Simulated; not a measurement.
# Ba4Bi4Os2, PBE: a self-consistent calculation at fixed positions

Program: an electronic-structure code (development build), plane waves with its own PAW datasets. The cell is a known structure type with other elements put in, at an estimated volume. It was generated, and needn't be a real material.

## Input

Lengths are in Å, energies in eV and positions fractional. Keys for the starting density, mixing and convergence are left out.

```yaml
crystal:
  lattice:
    - [0.0, 0.0, 7.153191]
    - [7.227356, -3.67296, 3.576595]
    - [7.227356, 3.67296, -3.576595]
  atoms:
    - { symbol: Ba, position: [0.29327, 0.07086, 0.6574] }
    - { symbol: Ba, position: [0.70673, 0.92914, 0.3426] }
    - { symbol: Ba, position: [0.20673, 0.6574, 0.07086] }
    - { symbol: Ba, position: [0.79327, 0.3426, 0.92914] }
    - { symbol: Bi, position: [0.28871, 0.82502, 0.40244] }
    - { symbol: Bi, position: [0.71129, 0.17498, 0.59756] }
    - { symbol: Bi, position: [0.21129, 0.40244, 0.82502] }
    - { symbol: Bi, position: [0.78871, 0.59756, 0.17498] }
    - { symbol: Os, position: [0.25, 0.5, 0.5] }
    - { symbol: Os, position: [0.75, 0.5, 0.5] }
kpoints:
  mp_grid: { grid: [4, 3, 3], shift: [0.5, 0.0, 0.0] }
magnetization:
  spin_polarized: false
scf:
  occupations: { method: fermi_dirac }
  lower_state_search: "off"
hamiltonian:
  pseudopotentials: { kind: paw }
  xc: pbe
basis:
  ecutwfc: 420
```

## Result

- Free energy: -96155.2133 eV per cell, -9615.5213 eV per atom (its zero depends on the PAW datasets)
- Energy extrapolated to zero smearing: -96155.0056 eV per cell
- Valence electrons: 132
- k-points at the start of the run: 12
- Spin: not polarised

Electrons near each atom are the smooth valence density's integral over a sphere (radii in Å: Ba 1.40, Bi 1.40, Os 1.40). The spheres may overlap, only waves up to 11 Å⁻¹ are summed, and the values aren't ionic charges.

| Atom | Electrons |
|---|---|
| Ba 1 | 7.37 |
| Ba 2 | 7.37 |
| Ba 3 | 7.37 |
| Ba 4 | 7.37 |
| Bi 5 | 12.93 |
| Bi 6 | 12.93 |
| Bi 7 | 12.93 |
| Bi 8 | 12.93 |
| Os 9 | 14.54 |
| Os 10 | 14.54 |

Long-wave Fourier components of the smooth valence density, as its integral over the cell times exp(-iG·r), in electrons:

| h k l | d, Å | Re | Im |
|---|---|---|---|
| 0 1 1 | 7.227 | 32.2 | 0.00 |
| 0 1 0 | 6.549 | -32.4 | 0.00 |
| 0 0 1 | 6.549 | -32.4 | 0.00 |
| 1 2 0 | 4.181 | 19.8 | 0.00 |
| 1 1 1 | 4.181 | -19.8 | 0.00 |
| 1 -1 -1 | 4.181 | 19.8 | 0.00 |
| 1 0 -2 | 4.181 | -19.8 | 0.00 |
| 0 2 1 | 4.029 | -22.1 | 0.00 |
| 0 1 2 | 4.029 | -22.1 | 0.00 |
| 0 1 -1 | 3.673 | -28.4 | 0.00 |
| 0 2 2 | 3.614 | -32.6 | 0.00 |
| 2 1 -1 | 3.577 | 34.2 | 0.00 |
| 0 2 0 | 3.274 | 17.0 | 0.00 |
| 0 0 2 | 3.274 | 17.0 | 0.00 |

This state isn't known to be the ground state.
